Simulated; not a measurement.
# Yb4In2Ge4, PBE: a self-consistent calculation at fixed positions

Program: an electronic-structure code (development build), plane waves with its own PAW datasets. The cell is disordered. It was generated, and needn't be a real material.

## Input

Lengths are in Å, energies in eV and positions fractional. Keys for the starting density, mixing and convergence are left out.

```yaml
crystal:
  lattice:
    - [6.049876, -0.532402, -0.262402]
    - [-1.36138, 6.404517, -1.173101]
    - [0.456553, -0.619319, 6.057428]
  atoms:
    - { symbol: Yb, position: [0.886011, 0.240532, 0.213734] }
    - { symbol: Yb, position: [0.275349, 0.204317, 0.533001] }
    - { symbol: Yb, position: [0.314292, 0.077805, 0.98824] }
    - { symbol: Yb, position: [0.39813, 0.759138, 0.264412] }
    - { symbol: In, position: [0.433504, 0.670981, 0.770123] }
    - { symbol: In, position: [0.044318, 0.67512, 0.591278] }
    - { symbol: Ge, position: [0.733265, 0.411288, 0.754243] }
    - { symbol: Ge, position: [0.837446, 0.80744, 0.946902] }
    - { symbol: Ge, position: [0.637323, 0.525495, 0.420211] }
    - { symbol: Ge, position: [0.877174, 0.862536, 0.353352] }
kpoints:
  mp_grid: { grid: [3, 3, 3], shift: [0.0, 0.0, 0.0] }
magnetization:
  spin_polarized: false
scf:
  occupations: { method: fermi_dirac }
  lower_state_search: "off"
hamiltonian:
  pseudopotentials: { kind: paw }
  xc: pbe
basis:
  ecutwfc: 420
```

## Result

- Free energy: -83552.9511 eV per cell, -8355.2951 eV per atom (its zero depends on the PAW datasets)
- Energy extrapolated to zero smearing: -83552.7711 eV per cell
- Valence electrons: 178
- k-points at the start of the run: 14
- Spin: not polarised

Electrons near each atom are the smooth valence density's integral over a sphere (radii in Å: Yb 1.40, In 1.40, Ge 1.40). The spheres may overlap, only waves up to 11 Å⁻¹ are summed, and the values aren't ionic charges.

| Atom | Electrons |
|---|---|
| Yb 1 | 22.14 |
| Yb 2 | 22.22 |
| Yb 3 | 22.16 |
| Yb 4 | 22.19 |
| In 5 | 11.90 |
| In 6 | 11.99 |
| Ge 7 | 13.06 |
| Ge 8 | 13.34 |
| Ge 9 | 13.43 |
| Ge 10 | 13.24 |

Long-wave Fourier components of the smooth valence density, as its integral over the cell times exp(-iG·r), in electrons:

| h k l | d, Å | Re | Im |
|---|---|---|---|
| 0 1 0 | 6.114 | 6.73 | 5.81 |
| 0 0 1 | 5.842 | -11.0 | -18.5 |
| 1 0 0 | 5.830 | -6.24 | -5.59 |
| 0 1 -1 | 5.006 | 23.4 | 16.5 |
| 1 -1 0 | 4.974 | 16.0 | -16.4 |
| 1 -1 1 | 4.220 | 18.2 | 13.1 |
| 1 0 -1 | 4.220 | -9.00 | 9.49 |
| 1 0 1 | 4.039 | 5.77 | -2.10 |
| 1 1 0 | 3.728 | 0.96 | -37.3 |
| 0 1 1 | 3.722 | 24.9 | -14.4 |
| 1 1 -1 | 3.481 | 13.0 | 9.41 |
| 1 -1 -1 | 3.465 | -45.4 | -6.94 |
| 0 2 -1 | 3.101 | 2.04 | -20.4 |
| 1 -2 1 | 3.094 | -2.31 | -26.9 |

This state isn't known to be the ground state.
